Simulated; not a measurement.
# V2Ni4Se8, r2SCAN: a self-consistent calculation at fixed positions

Program: an electronic-structure code (development build), plane waves with its own PAW datasets. The cell is a known structure type with other elements put in, at an estimated volume. It was generated, and needn't be a real material.

## Input

Lengths are in Å, energies in eV and positions fractional. Keys for the starting density, mixing and convergence are left out.

```yaml
crystal:
  lattice:
    - [0.0, 4.98869475, 4.98869475]
    - [4.98869475, 0.0, 4.98869475]
    - [4.98869475, 4.98869475, 0.0]
  atoms:
    - { symbol: V, position: [0.0, 0.0, 0.0] }
    - { symbol: V, position: [0.25, 0.25, 0.25] }
    - { symbol: Ni, position: [0.125, 0.125, 0.125] }
    - { symbol: Ni, position: [0.625, 0.125, 0.125] }
    - { symbol: Ni, position: [0.125, 0.125, 0.625] }
    - { symbol: Ni, position: [0.125, 0.625, 0.125] }
    - { symbol: Se, position: [0.375, 0.375, 0.375] }
    - { symbol: Se, position: [0.375, 0.875, 0.875] }
    - { symbol: Se, position: [0.375, 0.375, 0.875] }
    - { symbol: Se, position: [0.875, 0.375, 0.875] }
    - { symbol: Se, position: [0.875, 0.375, 0.375] }
    - { symbol: Se, position: [0.875, 0.875, 0.875] }
    - { symbol: Se, position: [0.375, 0.875, 0.375] }
    - { symbol: Se, position: [0.875, 0.875, 0.375] }
kpoints:
  mp_grid: { grid: [3, 3, 3], shift: [0.0, 0.0, 0.0] }
magnetization:
  spin_polarized: false
scf:
  occupations: { method: fermi_dirac }
  lower_state_search: "off"
hamiltonian:
  pseudopotentials: { kind: paw }
  xc: r2scan
basis:
  ecutwfc: 500
```

## Result

- Free energy: -73038.4316 eV per cell, -5217.0308 eV per atom (its zero depends on the PAW datasets)
- Energy extrapolated to zero smearing: -73038.2579 eV per cell
- Valence electrons: 226
- k-points at the start of the run: 4
- Spin: not polarised

Electrons near each atom are the smooth valence density's integral over a sphere (radii in Å: V 1.40, Ni 1.38, Se 1.40). The spheres may overlap, only waves up to 11 Å⁻¹ are summed, and the values aren't ionic charges.

| Atom | Electrons |
|---|---|
| V 1 | 14.32 |
| V 2 | 14.32 |
| Ni 3 | 18.30 |
| Ni 4 | 18.30 |
| Ni 5 | 18.30 |
| Ni 6 | 18.30 |
| Se 7 | 15.30 |
| Se 8 | 15.30 |
| Se 9 | 15.30 |
| Se 10 | 15.30 |
| Se 11 | 15.30 |
| Se 12 | 15.30 |
| Se 13 | 15.30 |
| Se 14 | 15.30 |

Long-wave Fourier components of the smooth valence density, as its integral over the cell times exp(-iG·r), in electrons:

| h k l | d, Å | Re | Im |
|---|---|---|---|
| 0 0 1 | 5.760 | 34.7 | -34.7 |
| 0 1 0 | 5.760 | 34.7 | -34.7 |
| 1 0 0 | 5.760 | 34.7 | -34.7 |
| 1 1 1 | 5.760 | 34.7 | 34.7 |
| 0 1 -1 | 3.527 | 18.7 | 0.00 |
| 1 0 -1 | 3.527 | 18.7 | 0.00 |
| 1 1 2 | 3.527 | 18.7 | 0.00 |
| 1 2 1 | 3.527 | 18.7 | 0.00 |
| 1 -1 0 | 3.527 | 18.7 | 0.00 |
| 2 1 1 | 3.527 | 18.7 | 0.00 |
| 0 1 2 | 3.008 | -10.9 | -10.9 |
| 0 2 1 | 3.008 | -10.9 | -10.9 |
| 1 0 2 | 3.008 | -10.9 | -10.9 |
| 1 1 -1 | 3.008 | -10.9 | 10.9 |

This state isn't known to be the ground state.
